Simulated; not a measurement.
# ZrNi2, r2SCAN: a self-consistent calculation at fixed positions

Program: an electronic-structure code (development build), plane waves with its own PAW datasets. The cell is a crystal's, with a point defect. It was generated, and needn't be a real material.

## Input

Lengths are in Å, energies in eV and positions fractional. Keys for the starting density, mixing and convergence are left out.

```yaml
crystal:
  lattice:
    - [-0.100282, 3.050877, 3.062614]
    - [3.053033, -0.137525, 3.099857]
    - [3.044774, 3.079861, -0.129266]
  atoms:
    - { symbol: Zr, position: [0.508505, 0.517947, 0.487557] }
    - { symbol: Ni, position: [0.233964, 0.24919, 0.272387] }
    - { symbol: Ni, position: [0.745455, 0.736011, 0.75509] }
kpoints:
  mp_grid: { grid: [5, 5, 5], shift: [0.0, 0.5, 0.0] }
magnetization:
  spin_polarized: false
scf:
  occupations: { method: fermi_dirac }
  lower_state_search: "off"
hamiltonian:
  pseudopotentials: { kind: paw }
  xc: r2scan
basis:
  ecutwfc: 500
```

## Result

- Free energy: -15884.1234 eV per cell, -5294.7078 eV per atom (its zero depends on the PAW datasets)
- Energy extrapolated to zero smearing: -15884.0885 eV per cell
- Valence electrons: 48
- k-points at the start of the run: 63
- Spin: not polarised

Electrons near each atom are the smooth valence density's integral over a sphere (radii in Å: Zr 1.40, Ni 1.38). The spheres may overlap, only waves up to 11 Å⁻¹ are summed, and the values aren't ionic charges.

| Atom | Electrons |
|---|---|
| Zr 1 | 9.95 |
| Ni 2 | 17.46 |
| Ni 3 | 17.48 |

Long-wave Fourier components of the smooth valence density, as its integral over the cell times exp(-iG·r), in electrons:

| h k l | d, Å | Re | Im |
|---|---|---|---|
| 0 1 0 | 3.678 | -8.33 | 0.74 |
| 0 0 1 | 3.664 | -8.70 | -0.41 |
| 1 0 0 | 3.622 | -5.95 | 0.44 |
| 1 1 1 | 3.469 | -4.93 | 0.64 |
| 1 1 0 | 3.141 | -21.6 | -4.15 |
| 1 0 1 | 3.129 | -21.6 | 0.75 |
| 0 1 1 | 3.096 | -21.4 | 0.88 |
| 0 1 -1 | 2.279 | 27.0 | 2.31 |
| 1 -1 0 | 2.242 | 26.8 | 0.65 |
| 1 0 -1 | 2.240 | 26.4 | 2.92 |
| 1 2 1 | 2.172 | 25.8 | 0.86 |
| 1 1 2 | 2.163 | 25.8 | -1.39 |
| 2 1 1 | 2.160 | 25.8 | 1.49 |
| 1 1 -1 | 1.930 | -1.84 | 0.93 |

This state isn't known to be the ground state.
